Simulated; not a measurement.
# CdV3, PBE +U with spin-orbit coupling: a self-consistent calculation at fixed positions

Program: an electronic-structure code (development build), plane waves with its own PAW datasets. The cell is strained, with displaced atoms. It was generated, and needn't be a real material.

## Input

Lengths are in Å, energies in eV and positions fractional. Keys for the starting density, mixing and convergence are left out.

```yaml
crystal:
  lattice:
    - [4.818915, 0.013345, 0.002981]
    - [0.013345, 4.817841, 0.015615]
    - [0.002981, 0.015615, 4.844625]
  atoms:
    - { symbol: Cd, position: [0.987015, 0.993006, 0.984608] }
    - { symbol: V, position: [0.48371, 0.98681, 0.486195], spin: 2, spin_axis: [0.00062, 0.00322, 0.99999] }
    - { symbol: V, position: [0.988873, 0.50888, 0.504216], spin: -2, spin_axis: [0.00062, 0.00322, 0.99999] }
    - { symbol: V, position: [0.503556, 0.506497, 0.996177], spin: 2, spin_axis: [0.00062, 0.00322, 0.99999] }
kpoints:
  mp_grid: { grid: [4, 4, 4], shift: [0.5, 0.5, 0.5] }
magnetization:
  noncollinear: true
  spin_orbit: true
scf:
  occupations: { method: fermi_dirac }
hamiltonian:
  pseudopotentials: { kind: paw_fr }
  xc: pbe
  hubbard:
    projectors: all-electron-ortho-atomic
    sites: [{ species: V, l: d, u_eff: 4.95 }]
basis:
  ecutwfc: 420
```

## Result

- Free energy: -16983.8178 eV per cell, -4245.9544 eV per atom (its zero depends on the PAW datasets)
- Energy extrapolated to zero smearing: -16983.7991 eV per cell
- Valence electrons: 59
- k-points at the start of the run: 64
- Spin: spinor wavefunctions
- Total spin moment of the cell: about (0.0, 0.0, 0.0) μB

Electrons near each atom are the smooth valence density's integral over a sphere (radii in Å: Cd 1.40, V 1.40). The spheres may overlap, only waves up to 11 Å⁻¹ are summed, and the values aren't ionic charges. The spin moments are the program's own, under a smooth weight round each atom that overlaps its neighbours', so an atom can show some of a neighbour's spin and they needn't add up to the total.

| Atom | Electrons | Spin moment (x, y, z), μB |
|---|---|---|
| Cd 1 | 18.60 | 0.00, 0.00, 0.00 |
| V 2 | 11.66 | -0.80, 0.57, 2.66 |
| V 3 | 11.66 | 0.09, 2.05, -1.95 |
| V 4 | 11.66 | 0.71, -2.65, -0.70 |

Eigenvalues of the Hubbard occupation matrices (spin and orbital together):

- V 2 3d: 0.01 0.01 0.01 0.01 0.02 0.03 0.91 0.95 0.95 0.95
- V 3 3d: 0.01 0.01 0.01 0.01 0.02 0.03 0.91 0.95 0.95 0.95
- V 4 3d: 0.01 0.01 0.01 0.01 0.02 0.03 0.91 0.95 0.95 0.95

Long-wave Fourier components of the smooth valence density, as its integral over the cell times exp(-iG·r), in electrons:

| h k l | d, Å | Re | Im |
|---|---|---|---|
| 0 0 1 | 4.845 | 6.19 | 1.25 |
| 1 0 0 | 4.819 | 6.20 | 1.27 |
| 0 1 0 | 4.818 | 6.19 | 2.67 |
| 0 1 1 | 3.427 | 5.33 | -0.10 |
| 1 0 1 | 3.419 | 4.98 | 3.88 |
| 1 1 0 | 3.417 | 5.39 | -0.57 |
| 1 0 -1 | 3.414 | 5.41 | -0.54 |
| 0 1 -1 | 3.405 | 5.35 | -0.41 |
| 1 -1 0 | 3.398 | 5.41 | -0.60 |
| 1 1 1 | 2.799 | 36.2 | 4.55 |
| 1 -1 -1 | 2.787 | 36.5 | -0.12 |
| 1 1 -1 | 2.785 | 36.6 | 0.78 |
| 1 -1 1 | 2.777 | 36.3 | 3.67 |
| 0 0 2 | 2.422 | 32.3 | 3.37 |

This state isn't known to be the ground state.
